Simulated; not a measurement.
# Ba2Co2S4, r2SCAN +U: a self-consistent calculation at fixed positions

Program: an electronic-structure code (development build), plane waves with its own PAW datasets. The cell matches entry 1005016 of the Crystallography Open Database, at 0.996 times its volume per atom.

## Input

Lengths are in Å, energies in eV and positions fractional. Keys for the starting density, mixing and convergence are left out.

```yaml
crystal:
  lattice:
    - [3.21657393, 3.24219147, 0.0]
    - [3.21657393, -3.24219147, 0.0]
    - [0.0, 0.0, -8.92928475]
  atoms:
    - { symbol: Ba, position: [0.25, 0.75, 0.8019] }
    - { symbol: Ba, position: [0.75, 0.25, 0.1981] }
    - { symbol: Co, position: [0.25, 0.75, 0.4068], spin: 3.0 }
    - { symbol: Co, position: [0.75, 0.25, 0.5932], spin: -3.0 }
    - { symbol: S, position: [0.25, 0.75, 0.1504] }
    - { symbol: S, position: [0.75, 0.25, 0.8496] }
    - { symbol: S, position: [0.75, 0.75, 0.5] }
    - { symbol: S, position: [0.25, 0.25, 0.5] }
kpoints:
  mp_grid: { grid: [4, 4, 2], shift: [0.0, 0.0, 0.5] }
magnetization:
  spin_polarized: true
scf:
  occupations: { method: fermi_dirac, width: 0.01 }
hamiltonian:
  pseudopotentials: { kind: paw }
  xc: r2scan
  hubbard:
    projectors: all-electron-ortho-atomic
    sites: [{ species: Co, l: d, u_eff: 4.38 }]
basis:
  ecutwfc: 500
```

## Result

- Free energy: -25824.2957 eV per cell, -3228.0370 eV per atom (its zero depends on the PAW datasets)
- Energy extrapolated to zero smearing: -25824.2957 eV per cell
- Valence electrons: 78
- k-points at the start of the run: 7
- Spin: collinear
- Total spin moment of the cell: about 0.0 μB

Electrons near each atom are the smooth valence density's integral over a sphere (radii in Å: Ba 1.40, Co 1.39, S 1.32). The spheres may overlap, only waves up to 11 Å⁻¹ are summed, and the values aren't ionic charges. The spin moments are the program's own, from other spheres that don't overlap.

| Atom | Electrons | Spin moment, μB |
|---|---|---|
| Ba 1 | 7.34 | 0.01 |
| Ba 2 | 7.34 | -0.01 |
| Co 3 | 16.34 | 2.58 |
| Co 4 | 16.34 | -2.58 |
| S 5 | 5.42 | 0.02 |
| S 6 | 5.42 | -0.02 |
| S 7 | 5.54 | 0.00 |
| S 8 | 5.54 | 0.00 |

Long-wave Fourier components of the smooth valence density, as its integral over the cell times exp(-iG·r), in electrons:

| h k l | d, Å | Re | Im |
|---|---|---|---|
| 0 0 1 | 8.929 | -26.1 | 0.00 |
| 0 0 2 | 4.465 | 7.82 | 0.00 |
| 0 1 1 | 4.066 | 12.1 | 0.00 |
| 0 1 -1 | 4.066 | -12.1 | 0.00 |
| 1 0 1 | 4.066 | -12.1 | 0.00 |
| 1 0 -1 | 4.066 | 12.1 | 0.00 |
| 1 -1 0 | 3.242 | -33.5 | 0.00 |
| 1 1 0 | 3.217 | 33.3 | 0.00 |
| 0 1 2 | 3.192 | -22.5 | 0.00 |
| 0 1 -2 | 3.192 | 22.5 | 0.00 |
| 1 0 2 | 3.192 | 22.5 | 0.00 |
| 1 0 -2 | 3.192 | -22.5 | 0.00 |
| 1 -1 1 | 3.047 | 9.82 | 0.02 |
| 1 -1 -1 | 3.047 | 9.82 | -0.02 |

This state isn't known to be the ground state.
